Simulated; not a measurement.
# Ge2Zr2S2, PBE: a self-consistent calculation at fixed positions

Program: an electronic-structure code (development build), plane waves with its own PAW datasets. The cell is a known structure type with other elements put in, then strained and with its atoms displaced. It was generated, and needn't be a real material.

## Input

Lengths are in Å, energies in eV and positions fractional. Keys for the starting density, mixing and convergence are left out.

```yaml
crystal:
  lattice:
    - [3.618447, -0.014442, 0.016587]
    - [-0.014442, 3.601752, 0.003777]
    - [0.036482, 0.008308, 7.808656]
  atoms:
    - { symbol: Ge, position: [0.023519, 0.036012, 0.993968] }
    - { symbol: Ge, position: [0.50139, 0.516449, 0.994254] }
    - { symbol: Zr, position: [0.00804, 0.488424, 0.278307] }
    - { symbol: Zr, position: [0.540171, 0.983349, 0.71057] }
    - { symbol: S, position: [0.015378, 0.479508, 0.61239] }
    - { symbol: S, position: [0.494502, 0.971603, 0.367902] }
kpoints:
  mp_grid: { grid: [5, 5, 3], shift: [0.5, 0.5, 0.0] }
magnetization:
  spin_polarized: false
scf:
  occupations: { method: fermi_dirac }
  lower_state_search: "off"
hamiltonian:
  pseudopotentials: { kind: paw }
  xc: pbe
basis:
  ecutwfc: 420
```

## Result

- Free energy: -18768.3446 eV per cell, -3128.0574 eV per atom (its zero depends on the PAW datasets)
- Energy extrapolated to zero smearing: -18768.3090 eV per cell
- Valence electrons: 64
- k-points at the start of the run: 38
- Spin: not polarised

Electrons near each atom are the smooth valence density's integral over a sphere (radii in Å: Ge 1.40, Zr 1.40, S 1.32). The spheres may overlap, only waves up to 11 Å⁻¹ are summed, and the values aren't ionic charges.

| Atom | Electrons |
|---|---|
| Ge 1 | 13.31 |
| Ge 2 | 13.31 |
| Zr 3 | 10.11 |
| Zr 4 | 10.08 |
| S 5 | 5.53 |
| S 6 | 5.53 |

Long-wave Fourier components of the smooth valence density, as its integral over the cell times exp(-iG·r), in electrons:

| h k l | d, Å | Re | Im |
|---|---|---|---|
| 0 0 1 | 7.808 | 14.1 | 0.34 |
| 0 0 2 | 3.904 | 8.35 | 0.69 |
| 1 0 0 | 3.618 | 0.09 | -0.49 |
| 0 1 0 | 3.602 | -0.26 | -0.89 |
| 1 0 1 | 3.295 | -1.74 | -9.80 |
| 0 1 1 | 3.273 | -0.79 | 7.14 |
| 1 0 -1 | 3.271 | 1.79 | 6.85 |
| 0 1 -1 | 3.268 | 0.05 | -9.90 |
| 1 0 2 | 2.666 | 0.66 | -2.27 |
| 0 1 2 | 2.650 | -0.61 | -1.27 |
| 0 1 -2 | 2.644 | -0.18 | -1.30 |
| 1 0 -2 | 2.642 | -0.69 | -2.07 |
| 0 0 3 | 2.603 | 25.8 | 3.04 |
| 1 -1 0 | 2.563 | 4.44 | 4.52 |

This state isn't known to be the ground state.
